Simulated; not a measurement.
# RuPu, PBE: a self-consistent calculation at fixed positions

Program: an electronic-structure code (development build), plane waves with its own PAW datasets. The cell matches entry 1522325 of the Crystallography Open Database, at 1.009 times its volume per atom.

## Input

Lengths are in Å, energies in eV and positions fractional. Keys for the starting density, mixing and convergence are left out.

```yaml
crystal:
  lattice:
    - [3.3735355, 0.0, 0.0]
    - [0.0, 3.3735355, 0.0]
    - [0.0, 0.0, 3.3735355]
  atoms:
    - { symbol: Ru, position: [0.5, 0.5, 0.5] }
    - { symbol: Pu, position: [0.0, 0.0, 0.0] }
kpoints:
  mp_grid: { grid: [5, 5, 5], shift: [0.0, 0.0, 0.0] }
magnetization:
  spin_polarized: true
scf:
  occupations: { method: fermi_dirac, width: 0.111 }
hamiltonian:
  pseudopotentials: { kind: paw }
  xc: pbe
basis:
  ecutwfc: 420
```

## Result

- Free energy: -20950.8824 eV per cell, -10475.4412 eV per atom (its zero depends on the PAW datasets)
- Energy extrapolated to zero smearing: -20950.7836 eV per cell
- Valence electrons: 32
- k-points at the start of the run: 10
- Spin: collinear
- Total spin moment of the cell: about 4.2 μB

Electrons near each atom are the smooth valence density's integral over a sphere (radii in Å: Ru 1.40, Pu 1.40). The spheres may overlap, only waves up to 11 Å⁻¹ are summed, and the values aren't ionic charges. The spin moments are the program's own, from other spheres that don't overlap.

| Atom | Electrons | Spin moment, μB |
|---|---|---|
| Ru 1 | 15.22 | -0.75 |
| Pu 2 | 13.49 | 4.49 |

Long-wave Fourier components of the smooth valence density, as the integral over the cell of the density times exp(-iG·r), in electrons:

| h k l | d, Å | Re | Im |
|---|---|---|---|
| 0 0 1 | 3.373 | -2.11 | 0.00 |
| 0 1 0 | 3.373 | -2.11 | 0.00 |
| 1 0 0 | 3.373 | -2.11 | 0.00 |
| 0 1 1 | 2.385 | 12.6 | 0.00 |
| 0 1 -1 | 2.385 | 12.6 | 0.00 |
| 1 0 1 | 2.385 | 12.6 | 0.00 |
| 1 0 -1 | 2.385 | 12.6 | 0.00 |
| 1 1 0 | 2.385 | 12.6 | 0.00 |
| 1 -1 0 | 2.385 | 12.6 | 0.00 |
| 1 1 1 | 1.948 | -2.26 | 0.00 |
| 1 1 -1 | 1.948 | -2.26 | 0.00 |
| 1 -1 1 | 1.948 | -2.26 | 0.00 |
| 1 -1 -1 | 1.948 | -2.26 | 0.00 |
| 0 0 2 | 1.687 | 6.07 | 0.00 |

This state isn't known to be the ground state. An open f shell has many self-consistent states, and a run often ends in a higher one.
